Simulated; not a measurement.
# In, PBEsol: a self-consistent calculation at fixed positions

Program: an electronic-structure code (development build), plane waves with its own PAW datasets. The system is an isolated atom, molecule or cluster in a periodic box.

## Input

Lengths are in Å, energies in eV and positions fractional. Keys for the starting density, mixing and convergence are left out.

```yaml
crystal:
  lattice:
    - [10.579306, 0.0, 0.0]
    - [0.0, 10.095098, 0.0]
    - [0.0, 0.0, 11.34002]
  atoms:
    - { symbol: In, position: [0.782744, 0.606058, 0.064676] }
kpoints:
  mp_grid: { grid: [1, 1, 1], shift: [0.0, 0.0, 0.0] }
magnetization:
  spin_polarized: false
scf:
  occupations: { method: fermi_dirac }
  lower_state_search: "off"
hamiltonian:
  pseudopotentials: { kind: paw }
  xc: pbesol
basis:
  ecutwfc: 420
```

## Result

- Free energy: -5522.7063 eV per cell, -5522.7063 eV per atom (its zero depends on the PAW datasets)
- Energy extrapolated to zero smearing: -5522.5711 eV per cell
- Valence electrons: 13
- k-points at the start of the run: 1
- Spin: not polarised

Electrons near each atom are the smooth valence density's integral over a sphere (radii in Å: In 1.40). The spheres may overlap, only waves up to 11 Å⁻¹ are summed, and the values aren't ionic charges.

| Atom | Electrons |
|---|---|
| In 1 | 11.25 |

Long-wave Fourier components of the smooth valence density, as its integral over the cell times exp(-iG·r), in electrons:

| h k l | d, Å | Re | Im |
|---|---|---|---|
| 0 0 1 | 11.340 | 11.3 | -4.88 |
| 1 0 0 | 10.579 | 2.50 | 12.0 |
| 0 1 0 | 10.095 | -9.59 | 7.54 |
| 1 0 1 | 7.736 | 6.72 | 9.57 |
| 1 0 -1 | 7.736 | -2.33 | 11.5 |
| 0 1 1 | 7.540 | -5.56 | 10.2 |
| 0 1 -1 | 7.540 | -11.2 | 2.99 |
| 1 1 0 | 7.303 | -8.85 | -7.43 |
| 1 -1 0 | 7.303 | 5.14 | -10.4 |
| 1 1 1 | 6.140 | -10.6 | -3.19 |
| 1 1 -1 | 6.140 | -4.96 | -9.88 |
| 1 -1 1 | 6.140 | 0.60 | -11.0 |
| 1 -1 -1 | 6.140 | 8.43 | -7.16 |
| 0 0 2 | 5.670 | 7.41 | -7.82 |

This state isn't known to be the ground state.
